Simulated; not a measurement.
# DyO6ReBa2, a composed functional: a self-consistent calculation at fixed positions

Program: an electronic-structure code (development build), plane waves with its own PAW datasets. The cell is a slab in vacuum. It was generated, and needn't be a real material.

## Input

Lengths are in Å, energies in eV and positions fractional. Keys for the starting density, mixing and convergence are left out.

```yaml
crystal:
  lattice:
    - [13.174819, 0.0, 0.0]
    - [-1.326313, 5.769055, 0.0]
    - [0.0, 0.0, 11.242957]
  atoms:
    - { symbol: Dy, position: [0.55186, 0.988898, 0.021148], spin: 5.0 }
    - { symbol: O, position: [0.862104, 0.403209, 0.067845], spin: 0.0 }
    - { symbol: O, position: [0.387593, 0.881948, 0.067662], spin: 0.0 }
    - { symbol: O, position: [0.584226, 0.253131, 0.154237], spin: 0.0 }
    - { symbol: O, position: [0.07282, 0.747001, 0.134325], spin: 0.0 }
    - { symbol: O, position: [0.580963, 0.757529, 0.145544], spin: 0.0 }
    - { symbol: O, position: [0.896117, 0.834732, 0.064933], spin: 0.0 }
    - { symbol: Re, position: [0.227407, 0.764356, 0.119785], spin: -2.0 }
    - { symbol: Ba, position: [0.381913, 0.446591, 0.060523], spin: 0.0 }
    - { symbol: Ba, position: [0.070159, 0.20358, 0.146298], spin: 0.0 }
kpoints:
  mp_grid: { grid: [2, 3, 1], shift: [0.0, 0.0, 0.0] }
magnetization:
  spin_polarized: true
scf:
  occupations: { method: fermi_dirac }
hamiltonian:
  pseudopotentials: { kind: paw }
  xc: { exchange: { rpw86: 0.55, rpbe: 0.45 }, correlation: lda }
basis:
  ecutwfc: 420
```

## Result

- Free energy: -37290.6364 eV per cell, -3729.0636 eV per atom (its zero depends on the PAW datasets)
- Energy extrapolated to zero smearing: -37290.5148 eV per cell
- Valence electrons: 91
- k-points at the start of the run: 4
- Spin: collinear
- Total spin moment of the cell: about 7.2 μB

Electrons near each atom are the smooth valence density's integral over a sphere (radii in Å: Dy 1.40, O 0.95, Re 1.40, Ba 1.40). The spheres may overlap, only waves up to 11 Å⁻¹ are summed, and the values aren't ionic charges. The spin moments are the program's own, from other spheres that don't overlap.

| Atom | Electrons | Spin moment, μB |
|---|---|---|
| Dy 1 | 18.10 | 4.68 |
| O 2 | 5.15 | 1.47 |
| O 3 | 5.64 | 0.02 |
| O 4 | 5.40 | 0.52 |
| O 5 | 5.51 | -0.01 |
| O 6 | 5.47 | 0.31 |
| O 7 | 5.19 | 1.34 |
| Re 8 | 13.33 | -0.78 |
| Ba 9 | 7.36 | -0.01 |
| Ba 10 | 7.28 | 0.00 |

Long-wave Fourier components of the smooth valence density, as its integral over the cell times exp(-iG·r), in electrons:

| h k l | d, Å | Re | Im |
|---|---|---|---|
| 1 0 0 | 12.840 | -15.6 | -10.2 |
| 0 0 1 | 11.243 | 70.3 | -44.5 |
| 1 0 1 | 8.459 | -24.3 | -5.30 |
| 1 0 -1 | 8.459 | -6.91 | -6.38 |
| 2 0 0 | 6.420 | 17.4 | -10.2 |
| 0 1 0 | 5.769 | 15.8 | 16.4 |
| 1 -1 0 | 5.768 | -25.7 | 3.03 |
| 0 0 2 | 5.622 | 27.3 | -57.5 |
| 2 0 1 | 5.575 | 4.62 | -8.12 |
| 2 0 -1 | 5.575 | 24.9 | 2.06 |
| 1 0 2 | 5.150 | -25.4 | 4.72 |
| 1 0 -2 | 5.150 | -4.49 | 1.07 |
| 0 1 1 | 5.133 | 23.4 | 10.1 |
| 0 1 -1 | 5.133 | 5.72 | 16.1 |

This state isn't known to be the ground state. An open f shell has many self-consistent states, and a run often ends in a higher one.
